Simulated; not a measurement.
# AuRuK3, r2SCAN: a self-consistent calculation at fixed positions

Program: an electronic-structure code (development build), plane waves with its own PAW datasets. The cell is a known structure type with other elements put in, at an estimated volume. It was generated, and needn't be a real material.

## Input

Lengths are in Å, energies in eV and positions fractional. Keys for the starting density, mixing and convergence are left out.

```yaml
crystal:
  lattice:
    - [5.34669419, 0.0, 0.0]
    - [0.0, 5.34669419, 0.0]
    - [0.0, 0.0, 5.34669419]
  atoms:
    - { symbol: Au, position: [0.0, 0.0, 0.0] }
    - { symbol: Ru, position: [0.5, 0.5, 0.5] }
    - { symbol: K, position: [0.5, 0.5, 0.0] }
    - { symbol: K, position: [0.0, 0.5, 0.5] }
    - { symbol: K, position: [0.5, 0.0, 0.5] }
kpoints:
  mp_grid: { grid: [4, 4, 4], shift: [0.5, 0.5, 0.5] }
magnetization:
  spin_polarized: false
scf:
  occupations: { method: fermi_dirac }
  lower_state_search: "off"
hamiltonian:
  pseudopotentials: { kind: paw }
  xc: r2scan
basis:
  ecutwfc: 500
```

## Result

- Free energy: -23676.2507 eV per cell, -4735.2501 eV per atom (its zero depends on the PAW datasets)
- Energy extrapolated to zero smearing: -23676.1666 eV per cell
- Valence electrons: 62
- k-points at the start of the run: 4
- Spin: not polarised

Electrons near each atom are the smooth valence density's integral over a sphere (radii in Å: Au 1.40, Ru 1.40, K 1.40). The spheres may overlap, only waves up to 11 Å⁻¹ are summed, and the values aren't ionic charges.

| Atom | Electrons |
|---|---|
| Au 1 | 17.75 |
| Ru 2 | 15.23 |
| K 3 | 8.01 |
| K 4 | 8.01 |
| K 5 | 8.01 |

Long-wave Fourier components of the smooth valence density, as its integral over the cell times exp(-iG·r), in electrons:

| h k l | d, Å | Re | Im |
|---|---|---|---|
| 0 0 1 | 5.347 | -4.60 | 0.00 |
| 0 1 0 | 5.347 | -4.60 | 0.00 |
| 1 0 0 | 5.347 | -4.60 | 0.00 |
| 0 1 1 | 3.781 | 19.8 | 0.00 |
| 0 1 -1 | 3.781 | 19.8 | 0.00 |
| 1 0 1 | 3.781 | 19.8 | 0.00 |
| 1 0 -1 | 3.781 | 19.8 | 0.00 |
| 1 1 0 | 3.781 | 19.8 | 0.00 |
| 1 -1 0 | 3.781 | 19.8 | 0.00 |
| 1 1 1 | 3.087 | 17.5 | 0.00 |
| 1 1 -1 | 3.087 | 17.5 | 0.00 |
| 1 -1 1 | 3.087 | 17.5 | 0.00 |
| 1 -1 -1 | 3.087 | 17.5 | 0.00 |
| 0 0 2 | 2.673 | 32.6 | 0.00 |

This state isn't known to be the ground state.
